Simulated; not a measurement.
# Ga2Th, r2SCAN: a self-consistent calculation at fixed positions

Program: an electronic-structure code (development build), plane waves with its own PAW datasets. The cell is a known structure type with other elements put in, then strained and with its atoms displaced. It was generated, and needn't be a real material.

## Input

Lengths are in Å, energies in eV and positions fractional. Keys for the starting density, mixing and convergence are left out.

```yaml
crystal:
  lattice:
    - [2.189259, 3.791742, 8.6e-05]
    - [-2.189236, 3.791729, 3.5e-05]
    - [4.9e-05, 6.8e-05, 4.27501]
  atoms:
    - { symbol: Ga, position: [0.385193, 0.247056, 0.516921] }
    - { symbol: Ga, position: [0.700955, 0.619373, 0.474711] }
    - { symbol: Th, position: [0.002007, 0.981093, 0.052701] }
kpoints:
  mp_grid: { grid: [5, 5, 4], shift: [0.0, 0.0, 0.5] }
magnetization:
  spin_polarized: false
scf:
  occupations: { method: fermi_dirac }
  lower_state_search: "off"
hamiltonian:
  pseudopotentials: { kind: paw }
  xc: r2scan
basis:
  ecutwfc: 500
```

## Result

- Free energy: -20826.9140 eV per cell, -6942.3047 eV per atom (its zero depends on the PAW datasets)
- Energy extrapolated to zero smearing: -20826.9003 eV per cell
- Valence electrons: 38
- k-points at the start of the run: 50
- Spin: not polarised

Electrons near each atom are the smooth valence density's integral over a sphere (radii in Å: Ga 1.40, Th 1.40). The spheres may overlap, only waves up to 11 Å⁻¹ are summed, and the values aren't ionic charges.

| Atom | Electrons |
|---|---|
| Ga 1 | 12.25 |
| Ga 2 | 12.26 |
| Th 3 | 8.44 |

Long-wave Fourier components of the smooth valence density, as its integral over the cell times exp(-iG·r), in electrons:

| h k l | d, Å | Re | Im |
|---|---|---|---|
| 0 0 1 | 4.275 | -15.0 | -2.73 |
| 1 0 0 | 3.792 | -5.25 | 2.95 |
| 0 1 0 | 3.792 | -1.78 | -2.64 |
| 1 1 0 | 3.792 | -5.77 | -1.10 |
| 1 0 1 | 2.837 | 14.3 | -3.90 |
| 0 1 -1 | 2.837 | 7.22 | 3.20 |
| 1 1 1 | 2.837 | 10.8 | 0.64 |
| 0 1 1 | 2.837 | 11.3 | 3.19 |
| 1 0 -1 | 2.837 | 10.3 | -1.21 |
| 1 1 -1 | 2.837 | 14.5 | 2.81 |
| 1 -1 0 | 2.189 | 12.8 | -9.49 |
| 2 1 0 | 2.189 | 16.2 | -1.66 |
| 1 2 0 | 2.189 | 13.8 | 8.18 |
| 0 0 2 | 2.138 | 15.0 | -0.12 |

This state isn't known to be the ground state.
